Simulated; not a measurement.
# O8Ti4Mg2, BLYP: a self-consistent calculation at fixed positions

Program: an electronic-structure code (development build), plane waves with its own PAW datasets. The cell matches entry 1541493 of the Crystallography Open Database, at 0.981 times its volume per atom.

## Input

Lengths are in Å, energies in eV and positions fractional. Keys for the starting density, mixing and convergence are left out.

```yaml
crystal:
  lattice:
    - [0.0, 4.20981833, 4.20981833]
    - [4.20981833, 0.0, 4.20981833]
    - [4.20981833, 4.20981833, 0.0]
  atoms:
    - { symbol: O, position: [0.375, 0.375, 0.375] }
    - { symbol: O, position: [0.375, 0.875, 0.875] }
    - { symbol: O, position: [0.375, 0.375, 0.875] }
    - { symbol: O, position: [0.875, 0.375, 0.875] }
    - { symbol: O, position: [0.875, 0.375, 0.375] }
    - { symbol: O, position: [0.875, 0.875, 0.875] }
    - { symbol: O, position: [0.375, 0.875, 0.375] }
    - { symbol: O, position: [0.875, 0.875, 0.375] }
    - { symbol: Ti, position: [0.625, 0.625, 0.625] }
    - { symbol: Ti, position: [0.125, 0.625, 0.625] }
    - { symbol: Ti, position: [0.625, 0.625, 0.125] }
    - { symbol: Ti, position: [0.625, 0.125, 0.625] }
    - { symbol: Mg, position: [0.0, 0.0, 0.0] }
    - { symbol: Mg, position: [0.25, 0.25, 0.25] }
kpoints:
  mp_grid: { grid: [4, 4, 4], shift: [0.0, 0.0, 0.0] }
magnetization:
  spin_polarized: false
scf:
  occupations: { method: fermi_dirac, width: 0.0335 }
  lower_state_search: "off"
hamiltonian:
  pseudopotentials: { kind: paw }
  xc: blyp
basis:
  ecutwfc: 420
```

## Result

- Free energy: -18452.4944 eV per cell, -1318.0353 eV per atom (its zero depends on the PAW datasets)
- Energy extrapolated to zero smearing: -18452.4833 eV per cell
- Valence electrons: 116
- k-points at the start of the run: 8
- Spin: not polarised

Electrons near each atom are the smooth valence density's integral over a sphere (radii in Å: O 0.95, Ti 1.40, Mg 1.40). The spheres may overlap, only waves up to 11 Å⁻¹ are summed, and the values aren't ionic charges.

| Atom | Electrons |
|---|---|
| O 1 | 5.78 |
| O 2 | 5.78 |
| O 3 | 5.78 |
| O 4 | 5.78 |
| O 5 | 5.78 |
| O 6 | 5.78 |
| O 7 | 5.78 |
| O 8 | 5.78 |
| Ti 9 | 11.31 |
| Ti 10 | 11.31 |
| Ti 11 | 11.31 |
| Ti 12 | 11.31 |
| Mg 13 | 10.94 |
| Mg 14 | 10.94 |

Long-wave Fourier components of the smooth valence density, as its integral over the cell times exp(-iG·r), in electrons:

| h k l | d, Å | Re | Im |
|---|---|---|---|
| 0 0 1 | 4.861 | -5.01 | 5.01 |
| 0 1 0 | 4.861 | -5.01 | 5.01 |
| 1 0 0 | 4.861 | -5.01 | 5.01 |
| 1 1 1 | 4.861 | -5.01 | -5.01 |
| 1 2 1 | 2.977 | 14.2 | 0.00 |
| 2 1 1 | 2.977 | 14.2 | 0.00 |
| 0 1 -1 | 2.977 | 14.2 | 0.00 |
| 1 0 -1 | 2.977 | 14.2 | 0.00 |
| 1 1 2 | 2.977 | 14.2 | 0.00 |
| 1 -1 0 | 2.977 | 14.2 | 0.00 |
| 0 1 2 | 2.539 | 15.6 | 15.6 |
| 0 2 1 | 2.539 | 15.6 | 15.6 |
| 1 0 2 | 2.539 | 15.6 | 15.6 |
| 1 1 -1 | 2.539 | 15.6 | -15.6 |

This state isn't known to be the ground state.
